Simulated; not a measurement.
# Np4, r2SCAN: a self-consistent calculation at fixed positions

Program: an electronic-structure code (development build), plane waves with its own PAW datasets. The cell matches entry 9008586 of the Crystallography Open Database, at 1.000 times its volume per atom.

## Input

Lengths are in Å, energies in eV and positions fractional. Keys for the starting density, mixing and convergence are left out.

```yaml
crystal:
  lattice:
    - [4.897, 0.0, 0.0]
    - [0.0, 4.897, 0.0]
    - [0.0, 0.0, 3.388]
  atoms:
    - { symbol: Np, position: [0.0, 0.0, 0.0] }
    - { symbol: Np, position: [0.5, 0.5, 0.0] }
    - { symbol: Np, position: [0.0, 0.5, 0.625] }
    - { symbol: Np, position: [0.5, 0.0, 0.375] }
kpoints:
  mp_grid: { grid: [4, 4, 5], shift: [0.5, 0.5, 0.0] }
magnetization:
  spin_polarized: false
scf:
  occupations: { method: fermi_dirac }
  lower_state_search: standard
hamiltonian:
  pseudopotentials: { kind: paw }
  xc: r2scan
basis:
  ecutwfc: 500
```

## Result

- Free energy: -58286.5555 eV per cell, -14571.6389 eV per atom (its zero depends on the PAW datasets)
- Energy extrapolated to zero smearing: -58286.3461 eV per cell
- Valence electrons: 60
- k-points at the start of the run: 9
- Spin: not polarised

Electrons near each atom are the smooth valence density's integral over a sphere (radii in Å: Np 1.40). The spheres may overlap, only waves up to 11 Å⁻¹ are summed, and the values aren't ionic charges.

| Atom | Electrons |
|---|---|
| Np 1 | 12.73 |
| Np 2 | 12.73 |
| Np 3 | 12.72 |
| Np 4 | 12.72 |

Long-wave Fourier components of the smooth valence density, as the integral over the cell of the density times exp(-iG·r), in electrons:

| h k l | d, Å | Re | Im |
|---|---|---|---|
| 1 1 0 | 3.463 | 0.02 | 0.00 |
| 1 -1 0 | 3.463 | 0.02 | 0.00 |
| 0 0 1 | 3.388 | 4.63 | 0.00 |
| 0 1 1 | 2.786 | 0.00 | -8.30 |
| 0 1 -1 | 2.786 | 0.00 | 8.30 |
| 1 0 1 | 2.786 | 0.00 | 8.30 |
| 1 0 -1 | 2.786 | 0.00 | -8.30 |
| 0 2 0 | 2.449 | 17.8 | 0.00 |
| 2 0 0 | 2.449 | 17.8 | 0.00 |
| 1 1 1 | 2.422 | 14.8 | 0.00 |
| 1 1 -1 | 2.422 | 14.8 | 0.00 |
| 1 -1 1 | 2.422 | 14.8 | 0.00 |
| 1 -1 -1 | 2.422 | 14.8 | 0.00 |
| 0 2 1 | 1.984 | 1.59 | 0.00 |

This state isn't known to be the ground state.
